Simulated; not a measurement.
# SH2, B3LYP5: a self-consistent calculation at fixed positions

Program: an electronic-structure code (development build), plane waves with its own PAW datasets. The system is an isolated atom, molecule or cluster in a periodic box.

## Input

Lengths are in Å, energies in eV and positions fractional. Keys for the starting density, mixing and convergence are left out.

```yaml
crystal:
  lattice:
    - [8.167195, 0.0, 0.0]
    - [0.0, 9.774438, 0.0]
    - [0.0, 0.0, 9.063966]
  atoms:
    - { symbol: S, position: [0.491672739, 0.470884709, 0.435429674] }
    - { symbol: H, position: [0.51675948, 0.596220289, 0.488955064] }
    - { symbol: H, position: [0.48324052, 0.403779711, 0.564570326] }
kpoints:
  mp_grid: { grid: [1, 1, 1], shift: [0, 0, 0] }
magnetization:
  spin_polarized: false
scf:
  occupations: { method: fermi_dirac }
hamiltonian:
  pseudopotentials: { kind: paw }
  xc: b3lyp5
basis:
  ecutwfc: 420
```

## Result

- Free energy: -937.5874 eV per cell, -312.5291 eV per atom (its zero depends on the PAW datasets)
- Valence electrons: 8
- k-points at the start of the run: 1
- Spin: not polarised

Electrons near each atom are the smooth valence density's integral over a sphere (radii in Å: S 1.32, H 0.66). The spheres may overlap, only waves up to 11 Å⁻¹ are summed, and the values aren't ionic charges.

| Atom | Electrons |
|---|---|
| S 1 | 5.62 |
| H 2 | 0.77 |
| H 3 | 0.76 |

Long-wave Fourier components of the smooth valence density, as its integral over the cell times exp(-iG·r), in electrons:

| h k l | d, Å | Re | Im |
|---|---|---|---|
| 0 1 0 | 9.774 | -7.08 | -1.05 |
| 0 0 1 | 9.064 | -6.83 | -1.96 |
| 1 0 0 | 8.167 | -7.09 | -0.28 |
| 0 1 1 | 6.646 | 5.85 | 2.64 |
| 0 1 -1 | 6.646 | 6.23 | -0.97 |
| 1 1 0 | 6.267 | 6.17 | 1.18 |
| 1 -1 0 | 6.267 | 6.38 | -0.65 |
| 1 0 1 | 6.067 | 6.01 | 1.92 |
| 1 0 -1 | 6.067 | 6.13 | -1.46 |
| 1 1 1 | 5.155 | -5.06 | -2.51 |
| 1 1 -1 | 5.155 | -5.49 | 0.63 |
| 1 -1 1 | 5.155 | -5.55 | -1.05 |
| 1 -1 -1 | 5.155 | -5.38 | 2.07 |
| 0 2 0 | 4.887 | 4.85 | 1.63 |

This state isn't known to be the ground state.
